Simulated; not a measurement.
# Te4SnCdCu2, PBE: a self-consistent calculation at fixed positions

Program: an electronic-structure code (development build), plane waves with its own PAW datasets. The cell is a known structure type with other elements put in, at an estimated volume. It was generated, and needn't be a real material.

## Input

Lengths are in Å, energies in eV and positions fractional. Keys for the starting density, mixing and convergence are left out.

```yaml
crystal:
  lattice:
    - [0.0, 6.139159, 0.0]
    - [6.139159, 0.0, 0.0]
    - [3.069579, 3.069579, -6.00051]
  atoms:
    - { symbol: Te, position: [0.39975, 0.39975, 0.7247] }
    - { symbol: Te, position: [0.60025, 0.12445, 0.2753] }
    - { symbol: Te, position: [0.87555, 0.87555, 0.7247] }
    - { symbol: Te, position: [0.12445, 0.60025, 0.2753] }
    - { symbol: Sn, position: [0.5, 0.5, 0.0] }
    - { symbol: Cd, position: [0.0, 0.0, 0.0] }
    - { symbol: Cu, position: [0.75, 0.25, 0.5] }
    - { symbol: Cu, position: [0.25, 0.75, 0.5] }
kpoints:
  mp_grid: { grid: [4, 4, 3], shift: [0.0, 0.0, 0.5] }
magnetization:
  spin_polarized: false
scf:
  occupations: { method: fermi_dirac }
  lower_state_search: "off"
hamiltonian:
  pseudopotentials: { kind: paw }
  xc: pbe
basis:
  ecutwfc: 420
```

## Result

- Free energy: -55449.9404 eV per cell, -6931.2426 eV per atom (its zero depends on the PAW datasets)
- Energy extrapolated to zero smearing: -55449.9383 eV per cell
- Valence electrons: 136
- k-points at the start of the run: 17
- Spin: not polarised

Electrons near each atom are the smooth valence density's integral over a sphere (radii in Å: Te 1.40, Sn 1.40, Cd 1.40, Cu 1.40). The spheres may overlap, only waves up to 11 Å⁻¹ are summed, and the values aren't ionic charges.

| Atom | Electrons |
|---|---|
| Te 1 | 14.26 |
| Te 2 | 14.26 |
| Te 3 | 14.26 |
| Te 4 | 14.26 |
| Sn 5 | 12.45 |
| Cd 6 | 18.76 |
| Cu 7 | 18.62 |
| Cu 8 | 18.62 |

Long-wave Fourier components of the smooth valence density, as its integral over the cell times exp(-iG·r), in electrons:

| h k l | d, Å | Re | Im |
|---|---|---|---|
| 0 0 1 | 6.000 | -14.3 | 0.00 |
| 0 1 1 | 5.465 | 3.34 | 0.00 |
| 1 0 1 | 5.465 | 3.34 | 0.00 |
| 0 1 0 | 5.465 | 3.34 | 0.00 |
| 1 0 0 | 5.465 | 3.34 | 0.00 |
| 1 1 1 | 4.341 | -6.36 | 0.00 |
| 1 -1 0 | 4.341 | -6.36 | 0.00 |
| 1 1 0 | 3.517 | 55.0 | 41.8 |
| 1 1 2 | 3.517 | 55.0 | -41.8 |
| 1 -1 1 | 3.517 | 55.0 | 41.8 |
| 1 -1 -1 | 3.517 | 55.0 | -41.8 |
| 0 1 2 | 3.352 | 8.26 | 0.00 |
| 1 0 2 | 3.352 | 8.26 | 0.00 |
| 0 1 -1 | 3.352 | 8.26 | 0.00 |

This state isn't known to be the ground state.
